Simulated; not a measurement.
# RbF3V, PBE +U with spin-orbit coupling: a self-consistent calculation at fixed positions

Program: an electronic-structure code (development build), plane waves with its own PAW datasets. The cell is strained, with displaced atoms. It was generated, and needn't be a real material.

## Input

Lengths are in Å, energies in eV and positions fractional. Keys for the starting density, mixing and convergence are left out.

```yaml
crystal:
  lattice:
    - [4.064576, 0.003845, 0.002225]
    - [0.003845, 4.070654, -0.000696]
    - [0.002225, -0.000696, 4.059592]
  atoms:
    - { symbol: Rb, position: [0.988171, 0.99464, 0.997319] }
    - { symbol: F, position: [0.499243, 0.497519, 0.994974] }
    - { symbol: F, position: [0.99527, 0.496375, 0.494276] }
    - { symbol: F, position: [0.505719, 0.008508, 0.502373] }
    - { symbol: V, position: [0.492805, 0.501323, 0.506087], spin: 2, spin_axis: [0.00055, -0.00017, 1.0] }
kpoints:
  mp_grid: { grid: [5, 5, 5], shift: [0.5, 0.5, 0.5] }
magnetization:
  noncollinear: true
  spin_orbit: true
scf:
  occupations: { method: fermi_dirac, width: 0.0155 }
hamiltonian:
  pseudopotentials: { kind: paw_fr }
  xc: pbe
  hubbard:
    projectors: all-electron-ortho-atomic
    sites: [{ species: V, l: d, u_eff: 3.6 }]
basis:
  ecutwfc: 420
```

## Result

- Free energy: -8608.9186 eV per cell, -1721.7837 eV per atom (its zero depends on the PAW datasets)
- Energy extrapolated to zero smearing: -8608.9186 eV per cell
- Valence electrons: 43
- k-points at the start of the run: 125
- Spin: spinor wavefunctions
- Total spin moment of the cell: about (0.0, 0.0, 3.0) μB

Electrons near each atom are the smooth valence density's integral over a sphere (radii in Å: Rb 1.40, F 0.96, V 1.40). The spheres may overlap, only waves up to 11 Å⁻¹ are summed, and the values aren't ionic charges. The spin moments are the program's own, under a smooth weight round each atom that overlaps its neighbours', so an atom can show some of a neighbour's spin and they needn't add up to the total.

| Atom | Electrons | Spin moment (x, y, z), μB |
|---|---|---|
| Rb 1 | 7.51 | 0.00, 0.00, 0.01 |
| F 2 | 6.77 | 0.00, 0.00, 0.26 |
| F 3 | 6.77 | 0.00, 0.00, 0.25 |
| F 4 | 6.77 | 0.00, 0.00, 0.25 |
| V 5 | 12.55 | 0.00, 0.00, 2.43 |

Eigenvalues of the Hubbard occupation matrices (spin and orbital together):

- V 5 3d: 0.04 0.04 0.04 0.10 0.10 0.12 0.12 1.00 1.00 1.00

Long-wave Fourier components of the smooth valence density, as its integral over the cell times exp(-iG·r), in electrons:

| h k l | d, Å | Re | Im |
|---|---|---|---|
| 0 1 0 | 4.071 | -10.4 | -0.30 |
| 1 0 0 | 4.065 | -10.4 | 0.35 |
| 0 0 1 | 4.060 | -10.4 | 0.54 |
| 1 1 0 | 2.879 | 6.71 | 1.04 |
| 0 1 -1 | 2.875 | 6.70 | 0.54 |
| 0 1 1 | 2.874 | 6.69 | 0.25 |
| 1 0 1 | 2.874 | 6.69 | -0.41 |
| 1 -1 0 | 2.873 | 6.68 | 0.41 |
| 1 0 -1 | 2.871 | 6.65 | 0.97 |
| 1 1 1 | 2.349 | 9.82 | 0.53 |
| 1 1 -1 | 2.348 | 9.88 | -0.60 |
| 1 -1 1 | 2.346 | 9.87 | 0.36 |
| 1 -1 -1 | 2.344 | 9.89 | -0.76 |
| 0 2 0 | 2.035 | 20.1 | -0.10 |

This state isn't known to be the ground state.
